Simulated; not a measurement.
# Ag2P2K4, a composed functional: a self-consistent calculation at fixed positions

Program: an electronic-structure code (development build), plane waves with its own PAW datasets. The cell is a known structure type with other elements put in, then strained and with its atoms displaced. It was generated, and needn't be a real material.

## Input

Lengths are in Å, energies in eV and positions fractional. Keys for the starting density, mixing and convergence are left out.

```yaml
crystal:
  lattice:
    - [4.969034, 3.611527, -0.034152]
    - [4.977701, -3.622998, 0.043172]
    - [-0.005685, 0.064494, -6.183509]
  atoms:
    - { symbol: Ag, position: [0.518112, 0.504992, 0.002347] }
    - { symbol: Ag, position: [0.524372, 0.531945, 0.512682] }
    - { symbol: P, position: [0.249031, 0.735481, 0.769255] }
    - { symbol: P, position: [0.75998, 0.230246, 0.273133] }
    - { symbol: K, position: [0.720245, 0.952612, 0.736256] }
    - { symbol: K, position: [0.336594, 0.006194, 0.255852] }
    - { symbol: K, position: [0.981707, 0.685109, 0.233045] }
    - { symbol: K, position: [0.07587, 0.333617, 0.745942] }
kpoints:
  mp_grid: { grid: [2, 2, 2], shift: [0, 0, 0] }
magnetization:
  spin_polarized: false
scf:
  occupations: { method: fermi_dirac }
hamiltonian:
  pseudopotentials: { kind: paw }
  xc:
    exchange: pbe
    correlation: pbe
    exx: { coeff: 0.212, omega: 0.228 }
basis:
  ecutwfc: 420
```

## Result

The hybrid ran on the mesh above. Its free energy and density were then corrected to a 3×3×3 mesh, by adding the change that a PBE run showed between the two meshes.

- Free energy: -22855.3181 eV per cell, -2856.9148 eV per atom (its zero depends on the PAW datasets)
- Valence electrons: 84
- k-points at the start of the run: 8
- Spin: not polarised

Electrons near each atom are the smooth valence density's integral over a sphere (radii in Å: Ag 1.40, P 1.39, K 1.40). The spheres may overlap, only waves up to 11 Å⁻¹ are summed, and the values aren't ionic charges.

| Atom | Electrons |
|---|---|
| Ag 1 | 18.18 |
| Ag 2 | 18.22 |
| P 3 | 4.62 |
| P 4 | 4.42 |
| K 5 | 7.85 |
| K 6 | 7.86 |
| K 7 | 7.86 |
| K 8 | 7.87 |

Long-wave Fourier components of the smooth valence density, as the integral over the cell of the density times exp(-iG·r), in electrons:

| h k l | d, Å | Re | Im |
|---|---|---|---|
| 0 0 1 | 6.183 | -0.36 | 1.13 |
| 0 1 0 | 5.856 | -25.5 | 6.17 |
| 1 0 0 | 5.844 | -24.5 | 2.88 |
| 1 1 0 | 4.973 | 22.3 | -4.81 |
| 0 1 -1 | 4.291 | -4.05 | 1.55 |
| 1 0 1 | 4.281 | -1.22 | -1.32 |
| 0 1 1 | 4.214 | 1.32 | -3.73 |
| 1 0 -1 | 4.213 | 2.49 | -2.00 |
| 1 1 -1 | 3.878 | 2.59 | 4.01 |
| 1 1 1 | 3.872 | -0.73 | 2.64 |
| 1 -1 0 | 3.617 | 18.9 | 1.19 |
| 1 -1 1 | 3.151 | -19.9 | 2.48 |
| 1 -1 -1 | 3.093 | 19.5 | -7.76 |
| 0 0 2 | 3.091 | 1.38 | -3.26 |

This state isn't known to be the ground state.
